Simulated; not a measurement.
# Zr8N8Br7, PBE: a self-consistent calculation at fixed positions

Program: an electronic-structure code (development build), plane waves with its own PAW datasets. The cell is a crystal's, with a point defect. It was generated, and needn't be a real material.

## Input

Lengths are in Å, energies in eV and positions fractional. Keys for the starting density, mixing and convergence are left out.

```yaml
crystal:
  lattice:
    - [8.044673, -0.019038, -0.008093]
    - [-0.016564, 7.023552, -0.002561]
    - [4.013782, -0.012631, 8.496625]
  atoms:
    - { symbol: Zr, position: [0.453086, 0.257486, 0.097468] }
    - { symbol: Zr, position: [0.452208, 0.758017, 0.092627] }
    - { symbol: Zr, position: [0.942098, 0.275362, 0.106297] }
    - { symbol: Zr, position: [0.956498, 0.741981, 0.093221] }
    - { symbol: Zr, position: [0.312313, 0.00198, 0.890246] }
    - { symbol: Zr, position: [0.295123, 0.48299, 0.893035] }
    - { symbol: Zr, position: [0.820237, 0.000773, 0.904518] }
    - { symbol: Zr, position: [0.798095, 0.498971, 0.908773] }
    - { symbol: "N", position: [0.034987, 0.998532, 0.950701] }
    - { symbol: "N", position: [0.025674, 0.486202, 0.970283] }
    - { symbol: "N", position: [0.545976, 0.992088, 0.948925] }
    - { symbol: "N", position: [0.513916, 0.510452, 0.966037] }
    - { symbol: "N", position: [0.220488, 0.255598, 0.029768] }
    - { symbol: "N", position: [0.235548, 0.764646, 0.025398] }
    - { symbol: "N", position: [0.737277, 0.257446, 0.035373] }
    - { symbol: "N", position: [0.733242, 0.758988, 0.038948] }
    - { symbol: Br, position: [0.333894, 0.00588, 0.351514] }
    - { symbol: Br, position: [0.319432, 0.50487, 0.36722] }
    - { symbol: Br, position: [0.82779, 0.981381, 0.327996] }
    - { symbol: Br, position: [0.436187, 0.267401, 0.648032] }
    - { symbol: Br, position: [0.416181, 0.769517, 0.634007] }
    - { symbol: Br, position: [0.935672, 0.261628, 0.646387] }
    - { symbol: Br, position: [0.919483, 0.729107, 0.655947] }
kpoints:
  mp_grid: { grid: [3, 3, 2], shift: [0.5, 0.5, 0.5] }
magnetization:
  spin_polarized: false
scf:
  occupations: { method: fermi_dirac }
  lower_state_search: "off"
hamiltonian:
  pseudopotentials: { kind: paw }
  xc: pbe
basis:
  ecutwfc: 420
```

## Result

- Free energy: -56056.9800 eV per cell, -2437.2600 eV per atom (its zero depends on the PAW datasets)
- Energy extrapolated to zero smearing: -56056.9148 eV per cell
- Valence electrons: 185
- k-points at the start of the run: 9
- Spin: not polarised

Electrons near each atom are the smooth valence density's integral over a sphere (radii in Å: Zr 1.40, N 1.02, Br 1.40). The spheres may overlap, only waves up to 11 Å⁻¹ are summed, and the values aren't ionic charges.

| Atom | Electrons |
|---|---|
| Zr 1 | 10.25 |
| Zr 2 | 10.53 |
| Zr 3 | 10.74 |
| Zr 4 | 10.54 |
| Zr 5 | 10.48 |
| Zr 6 | 10.62 |
| Zr 7 | 10.66 |
| Zr 8 | 10.53 |
| N 9 | 5.10 |
| N 10 | 5.32 |
| N 11 | 5.06 |
| N 12 | 5.11 |
| N 13 | 5.14 |
| N 14 | 5.11 |
| N 15 | 5.19 |
| N 16 | 5.13 |
| Br 17 | 6.11 |
| Br 18 | 6.07 |
| Br 19 | 6.16 |
| Br 20 | 6.16 |
| Br 21 | 6.11 |
| Br 22 | 6.10 |
| Br 23 | 6.12 |

Long-wave Fourier components of the smooth valence density, as its integral over the cell times exp(-iG·r), in electrons:

| h k l | d, Å | Re | Im |
|---|---|---|---|
| 0 0 1 | 8.501 | 80.7 | 6.54 |
| 1 0 0 | 7.277 | -1.73 | -5.27 |
| 1 0 1 | 7.266 | 2.42 | 7.24 |
| 0 1 0 | 7.024 | 3.19 | -0.32 |
| 0 1 -1 | 5.416 | -3.68 | 2.95 |
| 0 1 1 | 5.412 | -2.62 | -3.94 |
| 1 -1 0 | 5.064 | 0.36 | 4.23 |
| 1 -1 1 | 5.061 | 2.96 | -2.94 |
| 1 1 0 | 5.044 | -1.02 | 3.30 |
| 1 1 1 | 5.038 | 1.58 | -4.55 |
| 1 0 -1 | 4.637 | 3.98 | 3.22 |
| 1 0 2 | 4.629 | 6.65 | -1.79 |
| 0 0 2 | 4.250 | 42.1 | -2.86 |
| 2 0 1 | 4.022 | -3.98 | -0.27 |

This state isn't known to be the ground state.
